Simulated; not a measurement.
# CuCoO2P, a composed functional: a self-consistent calculation at fixed positions

Program: an electronic-structure code (development build), plane waves with its own PAW datasets. The cell is a crystal's, with a point defect. It was generated, and needn't be a real material.

## Input

Lengths are in Å, energies in eV and positions fractional. Keys for the starting density, mixing and convergence are left out.

```yaml
crystal:
  lattice:
    - [0.789061, -3.186131, -0.003796]
    - [0.766474, -1.505146, -2.771034]
    - [5.974723, 3.156259, 0.040887]
  atoms:
    - { symbol: Cu, position: [0.970492, 0.004637, 0.990583], spin: 1.0 }
    - { symbol: Co, position: [0.979808, 0.499286, 0.493891], spin: 3.0 }
    - { symbol: O, position: [0.198526, 0.906116, 0.323498] }
    - { symbol: O, position: [0.767424, 0.135352, 0.676644] }
    - { symbol: P, position: [0.463272, 0.744287, 0.734624] }
kpoints:
  mp_grid: { grid: [4, 4, 2], shift: [0, 0, 0] }
magnetization:
  spin_polarized: true
scf:
  occupations: { method: fermi_dirac }
hamiltonian:
  pseudopotentials: { kind: paw }
  xc:
    exchange: pbe
    correlation: pbe
    exx: { coeff: 0.189, omega: 0.176 }
basis:
  ecutwfc: 420
```

## Result

The hybrid ran on the mesh above. Its free energy and density were then corrected to a 7×6×3 mesh, by adding the change that a PBE run showed between the two meshes.

- Free energy: -13633.3058 eV per cell, -2726.6612 eV per atom (its zero depends on the PAW datasets)
- Valence electrons: 53
- k-points at the start of the run: 20
- Spin: collinear
- Total spin moment of the cell: about 2.4 μB

Electrons near each atom are the smooth valence density's integral over a sphere (radii in Å: Cu 1.40, Co 1.39, O 0.95, P 1.39). The spheres may overlap, only waves up to 11 Å⁻¹ are summed, and the values aren't ionic charges. The spin moments are the program's own, from other spheres that don't overlap.

| Atom | Electrons | Spin moment, μB |
|---|---|---|
| Cu 1 | 18.52 | 0.03 |
| Co 2 | 16.64 | 2.10 |
| O 3 | 5.56 | 0.19 |
| O 4 | 5.85 | -0.01 |
| P 5 | 5.42 | -0.01 |

Long-wave Fourier components of the smooth valence density, as its integral over the cell times exp(-iG·r), in electrons:

| h k l | d, Å | Re | Im |
|---|---|---|---|
| 0 0 1 | 6.502 | -3.36 | 4.16 |
| 0 0 2 | 3.251 | 20.4 | 2.60 |
| 1 1 0 | 2.803 | 9.08 | -0.98 |
| 1 0 -1 | 2.795 | 8.24 | 2.89 |
| 0 1 0 | 2.771 | 8.19 | 0.20 |
| 1 1 -1 | 2.724 | 25.8 | 2.29 |
| 1 0 0 | 2.721 | 25.9 | 3.85 |
| 0 1 1 | 2.679 | 26.3 | 0.42 |
| 1 1 1 | 2.446 | 18.0 | 5.09 |
| 1 0 -2 | 2.438 | 18.4 | 0.81 |
| 0 1 -1 | 2.437 | 18.3 | -0.62 |
| 1 1 -2 | 2.297 | -4.84 | 0.60 |
| 1 0 1 | 2.297 | -4.91 | 0.02 |
| 0 1 2 | 2.260 | -4.70 | 0.62 |

This state isn't known to be the ground state.
